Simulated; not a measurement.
# S6Tl6Ge2, a composed functional: a self-consistent calculation at fixed positions

Program: an electronic-structure code (development build), plane waves with its own PAW datasets. The cell is a known structure type with other elements put in, at an estimated volume. It was generated, and needn't be a real material.

## Input

Lengths are in Å, energies in eV and positions fractional. Keys for the starting density, mixing and convergence are left out.

```yaml
crystal:
  lattice:
    - [5.611414, 0.0, 0.0]
    - [0.0, 9.997264, 0.0]
    - [-0.975194, 0.0, 6.826423]
  atoms:
    - { symbol: S, position: [0.6772, 0.25, 0.4384] }
    - { symbol: S, position: [0.3228, 0.75, 0.5616] }
    - { symbol: Tl, position: [0.7298, 0.5553, 0.329] }
    - { symbol: Tl, position: [0.2702, 0.0553, 0.671] }
    - { symbol: Tl, position: [0.2702, 0.4447, 0.671] }
    - { symbol: Tl, position: [0.7298, 0.9447, 0.329] }
    - { symbol: Ge, position: [0.396, 0.25, 0.254] }
    - { symbol: Ge, position: [0.604, 0.75, 0.746] }
    - { symbol: S, position: [0.2461, 0.0858, 0.1722] }
    - { symbol: S, position: [0.7539, 0.5858, 0.8278] }
    - { symbol: S, position: [0.7539, 0.9142, 0.8278] }
    - { symbol: S, position: [0.2461, 0.4142, 0.1722] }
    - { symbol: Tl, position: [0.8232, 0.25, 0.9746] }
    - { symbol: Tl, position: [0.1768, 0.75, 0.0254] }
kpoints:
  mp_grid: { grid: [3, 2, 3], shift: [0.0, 0.5, 0.5] }
magnetization:
  spin_polarized: false
scf:
  occupations: { method: fermi_dirac }
  lower_state_search: "off"
hamiltonian:
  pseudopotentials: { kind: paw }
  xc:
    exchange: { pbe: { weight: 1.0, kappa: 1.223, mu: 0.191 } }
    correlation: pbesol
basis:
  ecutwfc: 420
```

## Result

- Free energy: -82507.1753 eV per cell, -5893.3697 eV per atom (its zero depends on the PAW datasets)
- Energy extrapolated to zero smearing: -82507.1007 eV per cell
- Valence electrons: 142
- k-points at the start of the run: 5
- Spin: not polarised

Electrons near each atom are the smooth valence density's integral over a sphere (radii in Å: S 1.32, Tl 1.40, Ge 1.40). The spheres may overlap, only waves up to 11 Å⁻¹ are summed, and the values aren't ionic charges.

| Atom | Electrons |
|---|---|
| S 1 | 5.68 |
| S 2 | 5.68 |
| Tl 3 | 11.16 |
| Tl 4 | 11.16 |
| Tl 5 | 11.16 |
| Tl 6 | 11.16 |
| Ge 7 | 14.71 |
| Ge 8 | 14.71 |
| S 9 | 5.68 |
| S 10 | 5.68 |
| S 11 | 5.68 |
| S 12 | 5.68 |
| Tl 13 | 11.18 |
| Tl 14 | 11.18 |

Long-wave Fourier components of the smooth valence density, as its integral over the cell times exp(-iG·r), in electrons:

| h k l | d, Å | Re | Im |
|---|---|---|---|
| 0 0 1 | 6.826 | 0.28 | 0.00 |
| 0 1 1 | 5.638 | -20.8 | 0.00 |
| 0 1 -1 | 5.638 | 20.8 | 0.00 |
| 1 0 0 | 5.555 | -19.2 | 0.00 |
| 0 2 0 | 4.999 | -13.6 | 0.00 |
| 1 1 0 | 4.856 | -11.1 | 0.00 |
| 1 -1 0 | 4.856 | 11.1 | 0.00 |
| 1 0 -1 | 4.642 | 10.5 | 0.00 |
| 1 1 -1 | 4.210 | -7.17 | 0.00 |
| 1 -1 -1 | 4.210 | 7.17 | 0.00 |
| 1 0 1 | 4.038 | 17.7 | 0.00 |
| 0 2 1 | 4.033 | -19.5 | 0.00 |
| 0 2 -1 | 4.033 | -19.5 | 0.00 |
| 1 1 1 | 3.744 | 29.1 | 0.00 |

This state isn't known to be the ground state.
